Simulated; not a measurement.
# Tm3Hg3Lu2Pd2, r2SCAN: a self-consistent calculation at fixed positions

Program: an electronic-structure code (development build), plane waves with its own PAW datasets. The cell is a stack of two films. It was generated, and needn't be a real material.

## Input

Lengths are in Å, energies in eV and positions fractional. Keys for the starting density, mixing and convergence are left out.

```yaml
crystal:
  lattice:
    - [3.449722, 0.021618, 0.07945]
    - [-0.021618, -3.555751, 0.017511]
    - [0.422589, -0.093138, 17.695406]
  atoms:
    - { symbol: Tm, position: [0.724621, 0.32846, 0.059773] }
    - { symbol: Tm, position: [0.694655, 0.339777, 0.259847] }
    - { symbol: Tm, position: [0.676302, 0.36942, 0.464998] }
    - { symbol: Hg, position: [0.191587, 0.841899, 0.155199] }
    - { symbol: Hg, position: [0.252208, 0.866083, 0.343916] }
    - { symbol: Hg, position: [0.249771, 0.841079, 0.561422] }
    - { symbol: Lu, position: [0.73183, 0.818769, 0.701369] }
    - { symbol: Lu, position: [0.776712, 0.792804, 0.863457] }
    - { symbol: Pd, position: [0.309384, 0.308861, 0.760149] }
    - { symbol: Pd, position: [0.282254, 0.258857, 0.940164] }
kpoints:
  mp_grid: { grid: [5, 5, 1], shift: [0.5, 0.5, 0.5] }
magnetization:
  spin_polarized: false
scf:
  occupations: { method: methfessel_paxton, width: 0.0121 }
  lower_state_search: standard
hamiltonian:
  pseudopotentials: { kind: paw }
  xc: r2scan
basis:
  ecutwfc: 500
```

## Result

- Free energy: -123712.0438 eV per cell, -12371.2044 eV per atom (its zero depends on the PAW datasets)
- Energy extrapolated to zero smearing: -123712.0436 eV per cell
- Valence electrons: 215
- k-points at the start of the run: 13
- Spin: not polarised

Electrons near each atom are the smooth valence density's integral over a sphere (radii in Å: Tm 1.40, Hg 1.40, Lu 1.40, Pd 1.40). The spheres may overlap, only waves up to 11 Å⁻¹ are summed, and the values aren't ionic charges.

| Atom | Electrons |
|---|---|
| Tm 1 | 21.00 |
| Tm 2 | 21.08 |
| Tm 3 | 20.95 |
| Hg 4 | 18.85 |
| Hg 5 | 18.88 |
| Hg 6 | 18.77 |
| Lu 7 | 23.19 |
| Lu 8 | 22.97 |
| Pd 9 | 17.61 |
| Pd 10 | 17.48 |

Long-wave Fourier components of the smooth valence density, as its integral over the cell times exp(-iG·r), in electrons:

| h k l | d, Å | Re | Im |
|---|---|---|---|
| 0 0 1 | 17.680 | 5.77 | 5.25 |
| 0 0 2 | 8.840 | -13.9 | 7.56 |
| 0 0 3 | 5.893 | -7.80 | -4.84 |
| 0 0 4 | 4.420 | 11.6 | -0.68 |
| 0 1 0 | 3.555 | 3.14 | 1.77 |
| 0 0 5 | 3.536 | -40.0 | 1.75 |
| 0 1 1 | 3.493 | -25.1 | -7.69 |
| 0 1 -1 | 3.478 | 17.9 | -26.8 |
| 1 0 0 | 3.447 | -17.7 | 19.0 |
| 1 0 1 | 3.413 | 1.75 | 6.04 |
| 1 0 -1 | 3.353 | 14.2 | 7.70 |
| 0 1 2 | 3.311 | -2.79 | -26.0 |
| 0 1 -2 | 3.287 | -19.1 | -16.3 |
| 1 0 2 | 3.264 | -3.92 | -9.53 |

This state isn't known to be the ground state.
